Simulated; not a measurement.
# Pt3S4Cs2, Hartree-Fock: a self-consistent calculation at fixed positions

Program: an electronic-structure code (development build), plane waves with its own PAW datasets. The cell matches entry 1537353 of the Crystallography Open Database, at 1.012 times its volume per atom.

## Input

Lengths are in Å, energies in eV and positions fractional. Keys for the starting density, mixing and convergence are left out.

```yaml
crystal:
  lattice:
    - [-5.452009, 0.0, 3.20795]
    - [5.452009, 0.0, 3.20795]
    - [0.0, 6.827562, 3.20795]
  atoms:
    - { symbol: Pt, position: [0.0, 0.0, 0.0] }
    - { symbol: S, position: [0.719, 0.049, 0.232] }
    - { symbol: S, position: [0.281, 0.951, 0.768] }
    - { symbol: S, position: [0.951, 0.281, 0.768] }
    - { symbol: S, position: [0.049, 0.719, 0.232] }
    - { symbol: Pt, position: [0.0, 0.5, 0.0] }
    - { symbol: Pt, position: [0.5, 0.0, 0.0] }
    - { symbol: Cs, position: [0.658, 0.658, 0.684] }
    - { symbol: Cs, position: [0.342, 0.342, 0.316] }
kpoints:
  mp_grid: { grid: [2, 2, 2], shift: [0, 0, 0] }
magnetization:
  spin_polarized: false
scf:
  occupations: { method: fermi_dirac }
hamiltonian:
  pseudopotentials: { kind: paw }
  xc: hf
total_charge: 2
basis:
  ecutwfc: 420
```

## Result

The hybrid ran on the mesh above. Its free energy and density were then corrected to a 4×4×3 mesh, by adding the change that a PBE run showed between the two meshes.

- Free energy: -51958.7728 eV per cell, -5773.1970 eV per atom (its zero depends on the PAW datasets)
- Valence electrons: 94
- k-points at the start of the run: 5
- Spin: not polarised

Electrons near each atom are the smooth valence density's integral over a sphere (radii in Å: Pt 1.40, S 1.32, Cs 1.40). The spheres may overlap, only waves up to 11 Å⁻¹ are summed, and the values aren't ionic charges.

| Atom | Electrons |
|---|---|
| Pt 1 | 16.88 |
| S 2 | 5.32 |
| S 3 | 5.32 |
| S 4 | 5.32 |
| S 5 | 5.32 |
| Pt 6 | 16.82 |
| Pt 7 | 16.82 |
| Cs 8 | 6.63 |
| Cs 9 | 6.63 |

Long-wave Fourier components of the smooth valence density, as its integral over the cell times exp(-iG·r), in electrons:

| h k l | d, Å | Re | Im |
|---|---|---|---|
| 0 0 1 | 6.828 | 44.9 | 0.00 |
| 1 -1 0 | 5.452 | -12.0 | 0.00 |
| 0 1 0 | 5.125 | 15.2 | 0.00 |
| 0 1 1 | 5.125 | 15.2 | 0.00 |
| 1 0 0 | 5.125 | 15.2 | 0.00 |
| 1 0 1 | 5.125 | 15.2 | 0.00 |
| 1 -1 1 | 4.260 | -18.6 | 0.00 |
| 1 -1 -1 | 4.260 | -18.6 | 0.00 |
| 0 1 2 | 3.514 | 16.1 | 0.00 |
| 0 1 -1 | 3.514 | 16.1 | 0.00 |
| 1 0 2 | 3.514 | 16.1 | 0.00 |
| 1 0 -1 | 3.514 | 16.1 | 0.00 |
| 0 0 2 | 3.414 | 18.8 | 0.00 |
| 1 1 1 | 3.208 | 6.60 | 0.00 |

This state isn't known to be the ground state.
